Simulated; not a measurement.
# Si2ThOs2, PBE: a self-consistent calculation at fixed positions

Program: an electronic-structure code (development build), plane waves with its own PAW datasets. The cell matches entry 1538228 of the Crystallography Open Database, at 0.995 times its volume per atom.

## Input

Lengths are in Å, energies in eV and positions fractional. Keys for the starting density, mixing and convergence are left out.

```yaml
crystal:
  lattice:
    - [0.0, 4.182791, 0.0]
    - [4.182791, 0.0, 0.0]
    - [2.091396, 2.091396, -4.896912]
  atoms:
    - { symbol: Si, position: [0.375, 0.375, 0.25] }
    - { symbol: Si, position: [0.625, 0.625, 0.75] }
    - { symbol: Th, position: [0.0, 0.0, 0.0] }
    - { symbol: Os, position: [0.75, 0.25, 0.5] }
    - { symbol: Os, position: [0.25, 0.75, 0.5] }
kpoints:
  mp_grid: { grid: [5, 5, 4], shift: [0.5, 0.5, 0.0] }
magnetization:
  spin_polarized: false
scf:
  occupations: { method: gaussian, width: 0.1481 }
  lower_state_search: "off"
hamiltonian:
  pseudopotentials: { kind: paw }
  xc: pbe
basis:
  ecutwfc: 420
```

## Result

- Free energy: -37278.1144 eV per cell, -7455.6229 eV per atom (its zero depends on the PAW datasets)
- Energy extrapolated to zero smearing: -37278.0959 eV per cell
- Valence electrons: 52
- k-points at the start of the run: 33
- Spin: not polarised

Electrons near each atom are the smooth valence density's integral over a sphere (radii in Å: Si 1.40, Th 1.40, Os 1.40). The spheres may overlap, only waves up to 11 Å⁻¹ are summed, and the values aren't ionic charges.

| Atom | Electrons |
|---|---|
| Si 1 | 4.09 |
| Si 2 | 4.09 |
| Th 3 | 8.57 |
| Os 4 | 15.13 |
| Os 5 | 15.13 |

Long-wave Fourier components of the smooth valence density, as its integral over the cell times exp(-iG·r), in electrons:

| h k l | d, Å | Re | Im |
|---|---|---|---|
| 0 0 1 | 4.897 | -18.1 | 0.00 |
| 0 1 0 | 3.847 | 3.18 | 0.00 |
| 0 1 1 | 3.847 | 3.18 | 0.00 |
| 1 0 0 | 3.847 | 3.18 | 0.00 |
| 1 0 1 | 3.847 | 3.18 | 0.00 |
| 1 1 1 | 2.958 | -12.2 | 0.00 |
| 1 -1 0 | 2.958 | -12.2 | 0.00 |
| 0 1 2 | 2.574 | 3.53 | 0.00 |
| 0 1 -1 | 2.574 | 3.53 | 0.00 |
| 1 0 2 | 2.574 | 3.53 | 0.00 |
| 1 0 -1 | 2.574 | 3.53 | 0.00 |
| 1 1 0 | 2.532 | 17.3 | 0.00 |
| 1 1 2 | 2.532 | 17.3 | 0.00 |
| 1 -1 1 | 2.532 | 17.3 | 0.00 |

This state isn't known to be the ground state.
